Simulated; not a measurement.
# Ti2Cl4, r2SCAN: a self-consistent calculation at fixed positions

Program: an electronic-structure code (development build), plane waves with its own PAW datasets. The cell is a known structure type with other elements put in, at an estimated volume. It was generated, and needn't be a real material.

## Input

Lengths are in Å, energies in eV and positions fractional. Keys for the starting density, mixing and convergence are left out.

```yaml
crystal:
  lattice:
    - [6.02943225, 0.0, 0.0]
    - [0.0, 6.02943225, 0.0]
    - [0.0, 0.0, 3.9634574]
  atoms:
    - { symbol: Ti, position: [0.0, 0.0, 0.0], spin: 2.0 }
    - { symbol: Ti, position: [0.5, 0.5, 0.5], spin: 2.0 }
    - { symbol: Cl, position: [0.304, 0.304, 0.0] }
    - { symbol: Cl, position: [0.696, 0.696, 0.0] }
    - { symbol: Cl, position: [0.804, 0.196, 0.5] }
    - { symbol: Cl, position: [0.196, 0.804, 0.5] }
kpoints:
  mp_grid: { grid: [3, 3, 5], shift: [0.5, 0.5, 0.5] }
magnetization:
  spin_polarized: true
scf:
  occupations: { method: gaussian, width: 0.0151 }
hamiltonian:
  pseudopotentials: { kind: paw }
  xc: r2scan
basis:
  ecutwfc: 500
```

## Result

- Free energy: -9353.3710 eV per cell, -1558.8952 eV per atom (its zero depends on the PAW datasets)
- Energy extrapolated to zero smearing: -9353.3710 eV per cell
- Valence electrons: 52
- k-points at the start of the run: 9
- Spin: collinear
- Total spin moment of the cell: about 4.0 μB

Electrons near each atom are the smooth valence density's integral over a sphere (radii in Å: Ti 1.40, Cl 1.28). The spheres may overlap, only waves up to 11 Å⁻¹ are summed, and the values aren't ionic charges. The spin moments are the program's own, from other spheres that don't overlap.

| Atom | Electrons | Spin moment, μB |
|---|---|---|
| Ti 1 | 10.62 | 1.59 |
| Ti 2 | 10.62 | 1.59 |
| Cl 3 | 6.28 | 0.00 |
| Cl 4 | 6.28 | 0.00 |
| Cl 5 | 6.28 | 0.00 |
| Cl 6 | 6.28 | 0.00 |

Long-wave Fourier components of the smooth valence density, as its integral over the cell times exp(-iG·r), in electrons:

| h k l | d, Å | Re | Im |
|---|---|---|---|
| 1 1 0 | 4.263 | 20.1 | 0.00 |
| 1 -1 0 | 4.263 | 20.1 | 0.00 |
| 0 1 1 | 3.312 | 10.2 | 0.00 |
| 0 1 -1 | 3.312 | 10.2 | 0.00 |
| 1 0 1 | 3.312 | 10.2 | 0.00 |
| 1 0 -1 | 3.312 | 10.2 | 0.00 |
| 0 2 0 | 3.015 | 3.79 | 0.00 |
| 2 0 0 | 3.015 | 3.79 | 0.00 |
| 1 1 1 | 2.903 | -11.9 | 0.00 |
| 1 1 -1 | 2.903 | -11.9 | 0.00 |
| 1 -1 1 | 2.903 | 11.9 | 0.00 |
| 1 -1 -1 | 2.903 | 11.9 | 0.00 |
| 1 2 0 | 2.696 | 7.04 | 0.00 |
| 1 -2 0 | 2.696 | -7.04 | 0.00 |

This state isn't known to be the ground state.
